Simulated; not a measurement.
# F6AgTi, PBE: a self-consistent calculation at fixed positions

Program: an electronic-structure code (development build), plane waves with its own PAW datasets. The cell is a crystal's, with a point defect. It was generated, and needn't be a real material.

## Input

Lengths are in Å, energies in eV and positions fractional. Keys for the starting density, mixing and convergence are left out.

```yaml
crystal:
  lattice:
    - [5.290556, 0.005885, 0.005255]
    - [-2.640181, 4.562082, -0.007186]
    - [-2.638942, 1.514087, 4.689855]
  atoms:
    - { symbol: F, position: [0.349463, 0.955788, 0.182389] }
    - { symbol: F, position: [0.052911, 0.241555, 0.195891] }
    - { symbol: F, position: [0.85147, 0.634332, 0.248968] }
    - { symbol: F, position: [0.644113, 0.041311, 0.800117] }
    - { symbol: F, position: [0.969094, 0.805279, 0.80917] }
    - { symbol: F, position: [0.189295, 0.365851, 0.78125] }
    - { symbol: Ag, position: [0.033378, 0.004437, 0.022278] }
    - { symbol: Ti, position: [0.485698, 0.501352, 0.469488] }
kpoints:
  mp_grid: { grid: [4, 4, 4], shift: [0.5, 0.5, 0.0] }
magnetization:
  spin_polarized: false
scf:
  occupations: { method: fermi_dirac }
  lower_state_search: "off"
hamiltonian:
  pseudopotentials: { kind: paw }
  xc: pbe
basis:
  ecutwfc: 420
```

## Result

- Free energy: -14929.3186 eV per cell, -1866.1648 eV per atom (its zero depends on the PAW datasets)
- Energy extrapolated to zero smearing: -14929.1649 eV per cell
- Valence electrons: 73
- k-points at the start of the run: 32
- Spin: not polarised

Electrons near each atom are the smooth valence density's integral over a sphere (radii in Å: F 0.96, Ag 1.40, Ti 1.40). The spheres may overlap, only waves up to 11 Å⁻¹ are summed, and the values aren't ionic charges.

| Atom | Electrons |
|---|---|
| F 1 | 7.07 |
| F 2 | 6.74 |
| F 3 | 6.76 |
| F 4 | 6.71 |
| F 5 | 6.81 |
| F 6 | 6.78 |
| Ag 7 | 21.35 |
| Ti 8 | 10.17 |

Long-wave Fourier components of the smooth valence density, as the integral over the cell of the density times exp(-iG·r), in electrons:

| h k l | d, Å | Re | Im |
|---|---|---|---|
| 0 0 1 | 4.694 | 16.6 | -3.74 |
| 1 0 0 | 4.358 | 16.6 | -5.65 |
| 1 -1 -1 | 4.346 | 13.4 | -1.11 |
| 0 1 0 | 4.345 | 12.3 | -0.61 |
| 1 -1 0 | 3.840 | 22.0 | -1.90 |
| 1 0 -1 | 3.839 | 25.8 | -2.06 |
| 0 1 1 | 3.827 | 27.2 | 0.58 |
| 1 0 1 | 2.793 | 17.8 | -5.07 |
| 0 1 -1 | 2.791 | 21.2 | -2.27 |
| 1 -1 -2 | 2.786 | 17.5 | -2.96 |
| 2 -1 -1 | 2.645 | 5.91 | -3.10 |
| 1 1 0 | 2.641 | 3.22 | -0.77 |
| 1 -2 -1 | 2.635 | 4.71 | -2.63 |
| 1 -1 1 | 2.401 | -3.12 | -3.11 |

This state isn't known to be the ground state.
